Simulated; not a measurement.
# NiF6Rh, r2SCAN: a self-consistent calculation at fixed positions

Program: an electronic-structure code (development build), plane waves with its own PAW datasets. The cell is a known structure type with other elements put in, then strained and with its atoms displaced. It was generated, and needn't be a real material.

## Input

Lengths are in Å, energies in eV and positions fractional. Keys for the starting density, mixing and convergence are left out.

```yaml
crystal:
  lattice:
    - [4.984622, -0.037183, 0.143373]
    - [-2.524513, 4.145232, -0.109073]
    - [-2.370432, 1.354209, 4.417141]
  atoms:
    - { symbol: Ni, position: [0.471633, 0.487687, 0.518297] }
    - { symbol: F, position: [0.250404, 0.108768, 0.775975] }
    - { symbol: F, position: [0.849892, 0.393371, 0.69815] }
    - { symbol: F, position: [0.602726, 0.733607, 0.768973] }
    - { symbol: F, position: [0.749341, 0.897741, 0.210922] }
    - { symbol: F, position: [0.106513, 0.615094, 0.266093] }
    - { symbol: F, position: [0.358312, 0.252222, 0.257466] }
    - { symbol: Rh, position: [0.973144, 0.926402, 0.042493] }
kpoints:
  mp_grid: { grid: [5, 5, 4], shift: [0.0, 0.5, 0.0] }
magnetization:
  spin_polarized: false
scf:
  occupations: { method: methfessel_paxton, width: 0.2994 }
  lower_state_search: "off"
hamiltonian:
  pseudopotentials: { kind: paw }
  xc: r2scan
basis:
  ecutwfc: 500
```

## Result

- Free energy: -17112.4759 eV per cell, -2139.0595 eV per atom (its zero depends on the PAW datasets)
- Energy extrapolated to zero smearing: -17112.4633 eV per cell
- Valence electrons: 77
- k-points at the start of the run: 51
- Spin: not polarised

Electrons near each atom are the smooth valence density's integral over a sphere (radii in Å: Ni 1.38, F 0.96, Rh 1.40). The spheres may overlap, only waves up to 11 Å⁻¹ are summed, and the values aren't ionic charges.

| Atom | Electrons |
|---|---|
| Ni 1 | 18.33 |
| F 2 | 6.79 |
| F 3 | 6.69 |
| F 4 | 6.82 |
| F 5 | 6.99 |
| F 6 | 6.89 |
| F 7 | 6.75 |
| Rh 8 | 18.18 |

Long-wave Fourier components of the smooth valence density, as its integral over the cell times exp(-iG·r), in electrons:

| h k l | d, Å | Re | Im |
|---|---|---|---|
| 0 0 1 | 4.495 | -2.17 | -1.79 |
| 1 0 0 | 4.088 | -2.61 | -0.47 |
| 1 -1 -1 | 4.020 | -0.16 | -1.85 |
| 0 1 0 | 3.965 | -4.13 | 4.30 |
| 1 -1 0 | 3.720 | 30.3 | -3.24 |
| 1 0 -1 | 3.523 | 26.9 | 11.1 |
| 0 1 1 | 3.493 | 31.9 | 3.16 |
| 1 0 1 | 2.691 | 16.3 | -2.20 |
| 0 1 -1 | 2.633 | 20.1 | 10.8 |
| 1 -1 -2 | 2.578 | 14.7 | 4.56 |
| 2 -1 -1 | 2.489 | 6.41 | 4.88 |
| 1 -2 -1 | 2.422 | 5.21 | -3.79 |
| 1 1 0 | 2.393 | 5.81 | 7.01 |
| 1 -1 1 | 2.346 | 0.47 | -2.90 |

This state isn't known to be the ground state.
